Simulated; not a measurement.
# Re2, a composed functional: a self-consistent calculation at fixed positions

Program: an electronic-structure code (development build), plane waves with its own PAW datasets. The cell is a known structure type with other elements put in, at an estimated volume. It was generated, and needn't be a real material.

## Input

Lengths are in Å, energies in eV and positions fractional. Keys for the starting density, mixing and convergence are left out.

```yaml
crystal:
  lattice:
    - [1.38944, 2.406576, 0.0]
    - [-1.38944, 2.406576, 0.0]
    - [0.0, 0.0, 4.354745]
  atoms:
    - { symbol: Re, position: [0.33333, 0.33334, 0.25] }
    - { symbol: Re, position: [0.66666, 0.66667, 0.75] }
kpoints:
  mp_grid: { grid: [7, 7, 4], shift: [0.0, 0.0, 0.0] }
magnetization:
  spin_polarized: false
scf:
  occupations: { method: fermi_dirac }
  lower_state_search: "off"
hamiltonian:
  pseudopotentials: { kind: paw }
  xc: { exchange: { b88: 0.34, slater: 0.66 }, correlation: lyp }
basis:
  ecutwfc: 420
```

## Result

- Free energy: -21276.5272 eV per cell, -10638.2636 eV per atom (its zero depends on the PAW datasets)
- Energy extrapolated to zero smearing: -21276.4908 eV per cell
- Valence electrons: 30
- k-points at the start of the run: 24
- Spin: not polarised

Electrons near each atom are the smooth valence density's integral over a sphere (radii in Å: Re 1.40). The spheres may overlap, only waves up to 11 Å⁻¹ are summed, and the values aren't ionic charges.

| Atom | Electrons |
|---|---|
| Re 1 | 14.04 |
| Re 2 | 14.04 |

Long-wave Fourier components of the smooth valence density, as its integral over the cell times exp(-iG·r), in electrons:

| h k l | d, Å | Re | Im |
|---|---|---|---|
| 0 1 0 | 2.407 | -6.19 | 0.00 |
| 1 0 0 | 2.407 | -6.19 | 0.00 |
| 1 1 0 | 2.407 | -6.19 | 0.00 |
| 0 0 2 | 2.177 | -10.5 | 0.00 |
| 0 1 1 | 2.106 | -8.60 | 0.00 |
| 0 1 -1 | 2.106 | 8.60 | 0.00 |
| 1 0 1 | 2.106 | -8.60 | 0.00 |
| 1 0 -1 | 2.106 | 8.60 | 0.00 |
| 1 1 1 | 2.106 | 8.60 | 0.00 |
| 1 1 -1 | 2.106 | -8.60 | 0.00 |
| 0 1 2 | 1.615 | 2.78 | 0.00 |
| 0 1 -2 | 1.615 | 2.78 | 0.00 |
| 1 0 2 | 1.615 | 2.78 | 0.00 |
| 1 0 -2 | 1.615 | 2.78 | 0.00 |

This state isn't known to be the ground state.
